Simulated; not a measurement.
# K2Cu2S8Ho4, PBE: a self-consistent calculation at fixed positions

Program: an electronic-structure code (development build), plane waves with its own PAW datasets. The cell is strained, with displaced atoms. It was generated, and needn't be a real material.

## Input

Lengths are in Å, energies in eV and positions fractional. Keys for the starting density, mixing and convergence are left out.

```yaml
crystal:
  lattice:
    - [3.944178, -0.004045, 0.002234]
    - [1.978937, -6.67307, 0.005193]
    - [-0.007745, 0.008344, -13.573532]
  atoms:
    - { symbol: K, position: [0.119751, 0.777626, 0.749003] }
    - { symbol: K, position: [0.891068, 0.220218, 0.244124] }
    - { symbol: Cu, position: [0.842804, 0.319234, 0.746681] }
    - { symbol: Cu, position: [0.165844, 0.681506, 0.256383] }
    - { symbol: S, position: [0.258736, 0.477239, 0.383578] }
    - { symbol: S, position: [0.740174, 0.535494, 0.894891] }
    - { symbol: S, position: [0.753373, 0.521791, 0.606962] }
    - { symbol: S, position: [0.26051, 0.479999, 0.114544] }
    - { symbol: Ho, position: [0.361752, 0.26222, 0.937135] }
    - { symbol: Ho, position: [0.617654, 0.745584, 0.435828] }
    - { symbol: Ho, position: [0.606077, 0.728683, 0.059535] }
    - { symbol: Ho, position: [0.344395, 0.269114, 0.561442] }
    - { symbol: S, position: [0.452537, 0.132388, 0.745809] }
    - { symbol: S, position: [0.582683, 0.863517, 0.24471] }
    - { symbol: S, position: [0.966775, 0.010591, 0.997148] }
    - { symbol: S, position: [0.979498, 0.998417, 0.505028] }
kpoints:
  mp_grid: { grid: [5, 3, 2], shift: [0.0, 0.5, 0.0] }
magnetization:
  spin_polarized: false
scf:
  occupations: { method: fermi_dirac }
  lower_state_search: "off"
hamiltonian:
  pseudopotentials: { kind: paw }
  xc: pbe
basis:
  ecutwfc: 420
```

## Result

- Free energy: -68834.5474 eV per cell, -4302.1592 eV per atom (its zero depends on the PAW datasets)
- Energy extrapolated to zero smearing: -68833.1963 eV per cell
- Valence electrons: 188
- k-points at the start of the run: 16
- Spin: not polarised

Electrons near each atom are the smooth valence density's integral over a sphere (radii in Å: K 1.40, Cu 1.40, S 1.32, Ho 1.40). The spheres may overlap, only waves up to 11 Å⁻¹ are summed, and the values aren't ionic charges.

| Atom | Electrons |
|---|---|
| K 1 | 7.86 |
| K 2 | 7.86 |
| Cu 3 | 18.65 |
| Cu 4 | 18.84 |
| S 5 | 5.45 |
| S 6 | 5.42 |
| S 7 | 5.45 |
| S 8 | 5.43 |
| Ho 9 | 18.95 |
| Ho 10 | 18.96 |
| Ho 11 | 18.99 |
| Ho 12 | 19.00 |
| S 13 | 5.45 |
| S 14 | 5.46 |
| S 15 | 5.36 |
| S 16 | 5.36 |

Long-wave Fourier components of the smooth valence density, as the integral over the cell of the density times exp(-iG·r), in electrons:

| h k l | d, Å | Re | Im |
|---|---|---|---|
| 0 0 1 | 13.573 | -0.59 | -0.15 |
| 0 0 2 | 6.787 | 6.14 | 0.26 |
| 0 1 0 | 6.671 | -22.1 | 0.32 |
| 0 1 -1 | 5.990 | -50.8 | -0.74 |
| 0 1 1 | 5.984 | 49.6 | 0.06 |
| 0 1 -2 | 4.760 | 10.2 | -0.97 |
| 0 1 2 | 4.755 | 4.06 | 0.93 |
| 0 0 3 | 4.524 | 3.57 | 1.37 |
| 1 1 0 | 3.784 | -14.8 | -3.08 |
| 1 0 0 | 3.780 | -16.4 | -3.38 |
| 0 1 -3 | 3.747 | -34.3 | 2.67 |
| 0 1 3 | 3.742 | 30.2 | 1.75 |
| 1 1 -1 | 3.647 | -5.34 | 0.81 |
| 1 1 1 | 3.644 | 9.84 | -3.66 |

This state isn't known to be the ground state. Spin polarisation was switched off, and a magnetic state may lie much lower.
